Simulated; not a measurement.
# Rh4La2, a composed functional: a self-consistent calculation at fixed positions

Program: an electronic-structure code (development build), plane waves with its own PAW datasets. The cell is strained, with displaced atoms. It was generated, and needn't be a real material.

## Input

Lengths are in Å, energies in eV and positions fractional. Keys for the starting density, mixing and convergence are left out.

```yaml
crystal:
  lattice:
    - [-0.039475, 4.01943, 3.949993]
    - [3.878273, 0.041354, 3.869164]
    - [3.898823, 3.959151, 0.020804]
  atoms:
    - { symbol: Rh, position: [0.637616, 0.617291, 0.618043] }
    - { symbol: Rh, position: [0.110572, 0.613402, 0.643904] }
    - { symbol: Rh, position: [0.633269, 0.630049, 0.118493] }
    - { symbol: Rh, position: [0.631535, 0.108858, 0.640696] }
    - { symbol: La, position: [0.002235, 0.007518, 0.98816] }
    - { symbol: La, position: [0.267191, 0.232851, 0.253053] }
kpoints:
  mp_grid: { grid: [2, 2, 2], shift: [0, 0, 0] }
magnetization:
  spin_polarized: false
scf:
  occupations: { method: fermi_dirac }
hamiltonian:
  pseudopotentials: { kind: paw }
  xc:
    exchange: pbe
    correlation: pbe
    exx: { coeff: 0.131, omega: 0.109 }
basis:
  ecutwfc: 420
```

## Result

The hybrid ran on the mesh above. Its free energy and density were then corrected to a 4×4×4 mesh, by adding the change that a PBE run showed between the two meshes.

- Free energy: -38124.2678 eV per cell, -6354.0446 eV per atom (its zero depends on the PAW datasets)
- Valence electrons: 90
- k-points at the start of the run: 8
- Spin: not polarised

Electrons near each atom are the smooth valence density's integral over a sphere (radii in Å: Rh 1.40, La 1.40). The spheres may overlap, only waves up to 11 Å⁻¹ are summed, and the values aren't ionic charges.

| Atom | Electrons |
|---|---|
| Rh 1 | 16.23 |
| Rh 2 | 16.24 |
| Rh 3 | 16.25 |
| Rh 4 | 16.25 |
| La 5 | 8.26 |
| La 6 | 8.24 |

Long-wave Fourier components of the smooth valence density, as the integral over the cell of the density times exp(-iG·r), in electrons:

| h k l | d, Å | Re | Im |
|---|---|---|---|
| 1 0 0 | 4.602 | -10.9 | 15.3 |
| 1 1 1 | 4.540 | -13.1 | -12.2 |
| 0 0 1 | 4.509 | -10.7 | 15.2 |
| 0 1 0 | 4.477 | -11.9 | 12.6 |
| 1 0 1 | 3.968 | -1.71 | 1.24 |
| 0 1 1 | 3.908 | 0.48 | -0.29 |
| 1 1 0 | 3.898 | -4.35 | -0.50 |
| 2 1 1 | 2.817 | 6.94 | -2.91 |
| 1 -1 0 | 2.791 | 6.74 | -0.85 |
| 1 0 -1 | 2.781 | 6.89 | -2.42 |
| 1 1 2 | 2.778 | 6.64 | -2.49 |
| 0 1 -1 | 2.745 | 6.58 | 0.69 |
| 1 2 1 | 2.739 | 6.49 | -0.63 |
| 2 0 1 | 2.409 | 16.2 | 13.6 |

This state isn't known to be the ground state.
